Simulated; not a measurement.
# Ca2SbCCu2, r2SCAN: a self-consistent calculation at fixed positions

Program: an electronic-structure code (development build), plane waves with its own PAW datasets. The cell is a crystal's, with a point defect. It was generated, and needn't be a real material.

## Input

Lengths are in Å, energies in eV and positions fractional. Keys for the starting density, mixing and convergence are left out.

```yaml
crystal:
  lattice:
    - [4.219899, 0.03721, -0.038738]
    - [-2.077725, 3.628546, 0.026191]
    - [-0.070896, 0.014416, 7.927388]
  atoms:
    - { symbol: Ca, position: [0.017979, 0.999678, 0.992457] }
    - { symbol: Ca, position: [0.978994, 0.017814, 0.507657] }
    - { symbol: Sb, position: [0.270037, 0.653077, 0.72991] }
    - { symbol: C, position: [0.790434, 0.366831, 0.236673] }
    - { symbol: Cu, position: [0.370523, 0.71243, 0.264078] }
    - { symbol: Cu, position: [0.669407, 0.294662, 0.780083] }
kpoints:
  mp_grid: { grid: [5, 5, 3], shift: [0.5, 0.0, 0.5] }
magnetization:
  spin_polarized: false
scf:
  occupations: { method: gaussian, width: 0.1715 }
  lower_state_search: "off"
hamiltonian:
  pseudopotentials: { kind: paw }
  xc: r2scan
total_charge: 1
basis:
  ecutwfc: 500
```

## Result

- Free energy: -23664.3139 eV per cell, -3944.0523 eV per atom (its zero depends on the PAW datasets)
- Energy extrapolated to zero smearing: -23664.2731 eV per cell
- Valence electrons: 76
- k-points at the start of the run: 38
- Spin: not polarised

Electrons near each atom are the smooth valence density's integral over a sphere (radii in Å: Ca 1.40, Sb 1.40, C 1.06, Cu 1.40). The spheres may overlap, only waves up to 11 Å⁻¹ are summed, and the values aren't ionic charges.

| Atom | Electrons |
|---|---|
| Ca 1 | 8.35 |
| Ca 2 | 8.40 |
| Sb 3 | 13.45 |
| C 4 | 3.16 |
| Cu 5 | 18.21 |
| Cu 6 | 18.85 |

Long-wave Fourier components of the smooth valence density, as its integral over the cell times exp(-iG·r), in electrons:

| h k l | d, Å | Re | Im |
|---|---|---|---|
| 0 0 1 | 7.926 | 0.40 | 10.5 |
| 0 0 2 | 3.963 | -30.8 | 5.58 |
| 1 0 0 | 3.680 | -6.12 | -5.11 |
| 0 1 0 | 3.647 | -2.92 | 5.83 |
| 1 -1 0 | 3.624 | -17.1 | 8.46 |
| 1 0 -1 | 3.356 | 11.8 | 1.55 |
| 1 0 1 | 3.321 | -12.3 | 5.34 |
| 1 -1 -1 | 3.318 | -16.0 | 0.35 |
| 0 1 1 | 3.318 | 19.5 | -8.32 |
| 0 1 -1 | 3.308 | -19.2 | -0.73 |
| 1 -1 1 | 3.274 | 15.1 | -12.8 |
| 1 0 -2 | 2.716 | 30.5 | 8.61 |
| 1 -1 -2 | 2.698 | 31.0 | -2.82 |
| 0 1 2 | 2.689 | 26.4 | -6.93 |

This state isn't known to be the ground state.
